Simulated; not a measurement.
# Dy2N2, a composed functional: a self-consistent calculation at fixed positions

Program: an electronic-structure code (development build), plane waves with its own PAW datasets. The cell is strained, with displaced atoms. It was generated, and needn't be a real material.

## Input

Lengths are in Å, energies in eV and positions fractional. Keys for the starting density, mixing and convergence are left out.

```yaml
crystal:
  lattice:
    - [-2.363525, -0.002797, 2.410372]
    - [2.375797, -0.005905, 2.422643]
    - [-0.003107, 4.91912, -0.008702]
  atoms:
    - { symbol: Dy, position: [0.965425, 0.011878, 0.997394] }
    - { symbol: Dy, position: [0.470362, 0.554929, 0.513825] }
    - { symbol: "N", position: [0.021827, 0.003148, 0.492502] }
    - { symbol: "N", position: [0.52213, 0.489037, 0.980189] }
kpoints:
  mp_grid: { grid: [5, 5, 4], shift: [0.5, 0.0, 0.0] }
magnetization:
  spin_polarized: false
scf:
  occupations: { method: fermi_dirac }
  lower_state_search: "off"
hamiltonian:
  pseudopotentials: { kind: paw }
  xc: { exchange: { slater: 0.3, rpw86: 0.7 }, correlation: pbe }
basis:
  ecutwfc: 420
```

## Result

- Free energy: -21890.6322 eV per cell, -5472.6580 eV per atom (its zero depends on the PAW datasets)
- Energy extrapolated to zero smearing: -21889.9970 eV per cell
- Valence electrons: 50
- k-points at the start of the run: 51
- Spin: not polarised

Electrons near each atom are the smooth valence density's integral over a sphere (radii in Å: Dy 1.40, N 1.02). The spheres may overlap, only waves up to 11 Å⁻¹ are summed, and the values aren't ionic charges.

| Atom | Electrons |
|---|---|
| Dy 1 | 18.13 |
| Dy 2 | 18.18 |
| N 3 | 4.84 |
| N 4 | 4.84 |

Long-wave Fourier components of the smooth valence density, as its integral over the cell times exp(-iG·r), in electrons:

| h k l | d, Å | Re | Im |
|---|---|---|---|
| 0 0 1 | 4.919 | 0.03 | 2.05 |
| 0 1 0 | 3.393 | 0.78 | 3.28 |
| 1 0 0 | 3.375 | -0.08 | 0.42 |
| 0 1 -1 | 2.797 | 17.0 | -3.76 |
| 0 1 1 | 2.788 | 16.3 | -6.44 |
| 1 0 -1 | 2.785 | 16.9 | 7.08 |
| 1 0 1 | 2.781 | 17.0 | 4.30 |
| 0 0 2 | 2.459 | 26.9 | -0.50 |
| 1 1 0 | 2.417 | 26.4 | -0.82 |
| 1 -1 0 | 2.370 | 24.2 | 7.25 |
| 1 1 -1 | 2.172 | -0.05 | 1.88 |
| 1 1 1 | 2.166 | 0.18 | 4.16 |
| 1 -1 1 | 2.136 | 0.47 | -1.19 |
| 1 -1 -1 | 2.134 | 1.27 | -3.21 |

This state isn't known to be the ground state.
